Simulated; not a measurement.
# Ag5Ba2LaS6, PBE: a self-consistent calculation at fixed positions

Program: an electronic-structure code (development build), plane waves with its own PAW datasets. The cell is strained, with displaced atoms. It was generated, and needn't be a real material.

## Input

Lengths are in Å, energies in eV and positions fractional. Keys for the starting density, mixing and convergence are left out.

```yaml
crystal:
  lattice:
    - [0.017554, 4.24087, -0.016414]
    - [7.040379, -2.091568, -0.000161]
    - [0.966472, 0.047272, -11.187236]
  atoms:
    - { symbol: Ag, position: [0.999315, 0.052013, 0.737549] }
    - { symbol: Ag, position: [0.953879, 0.962609, 0.271579] }
    - { symbol: Ag, position: [0.002557, 0.01504, 0.976086] }
    - { symbol: Ba, position: [0.304141, 0.543729, 0.303469] }
    - { symbol: Ba, position: [0.714999, 0.523426, 0.681767] }
    - { symbol: La, position: [0.538113, 0.003991, 0.461675] }
    - { symbol: S, position: [0.09714, 0.304489, 0.873139] }
    - { symbol: S, position: [0.835999, 0.718038, 0.1024] }
    - { symbol: S, position: [0.106278, 0.285074, 0.5788] }
    - { symbol: S, position: [0.896779, 0.720261, 0.433815] }
    - { symbol: Ag, position: [0.365556, 0.7007, 0.978497] }
    - { symbol: Ag, position: [0.690079, 0.299149, 0.059834] }
    - { symbol: S, position: [0.38604, 0.793207, 0.757167] }
    - { symbol: S, position: [0.607846, 0.203176, 0.237616] }
kpoints:
  mp_grid: { grid: [5, 3, 2], shift: [0.0, 0.0, 0.0] }
magnetization:
  spin_polarized: false
scf:
  occupations: { method: gaussian, width: 0.1673 }
  lower_state_search: "off"
hamiltonian:
  pseudopotentials: { kind: paw }
  xc: pbe
basis:
  ecutwfc: 420
```

## Result

- Free energy: -61525.6077 eV per cell, -4394.6863 eV per atom (its zero depends on the PAW datasets)
- Energy extrapolated to zero smearing: -61525.6055 eV per cell
- Valence electrons: 162
- k-points at the start of the run: 16
- Spin: not polarised

Electrons near each atom are the smooth valence density's integral over a sphere (radii in Å: Ag 1.40, Ba 1.40, La 1.40, S 1.32). The spheres may overlap, only waves up to 11 Å⁻¹ are summed, and the values aren't ionic charges.

| Atom | Electrons |
|---|---|
| Ag 1 | 18.18 |
| Ag 2 | 18.15 |
| Ag 3 | 18.22 |
| Ba 4 | 7.40 |
| Ba 5 | 7.42 |
| La 6 | 8.18 |
| S 7 | 5.41 |
| S 8 | 5.40 |
| S 9 | 5.41 |
| S 10 | 5.49 |
| Ag 11 | 18.04 |
| Ag 12 | 18.25 |
| S 13 | 5.30 |
| S 14 | 5.68 |

Long-wave Fourier components of the smooth valence density, as the integral over the cell of the density times exp(-iG·r), in electrons:

| h k l | d, Å | Re | Im |
|---|---|---|---|
| 0 0 1 | 11.186 | 32.1 | -2.89 |
| 0 1 0 | 7.022 | 31.6 | 0.15 |
| 0 1 1 | 6.196 | 4.10 | -0.64 |
| 0 1 -1 | 5.727 | -2.46 | -1.94 |
| 0 0 2 | 5.593 | 6.03 | 1.94 |
| 0 1 2 | 4.574 | -27.2 | 15.1 |
| 0 1 -2 | 4.200 | 2.72 | -8.31 |
| 1 0 0 | 4.068 | 25.5 | 9.37 |
| 1 -1 0 | 4.051 | 22.0 | 13.1 |
| 1 0 1 | 3.864 | 13.3 | 7.00 |
| 1 -1 -1 | 3.831 | 8.59 | -2.18 |
| 1 -1 1 | 3.788 | -13.7 | 10.5 |
| 1 0 -1 | 3.784 | -11.3 | -6.36 |
| 0 0 3 | 3.729 | 39.4 | -5.17 |

This state isn't known to be the ground state.
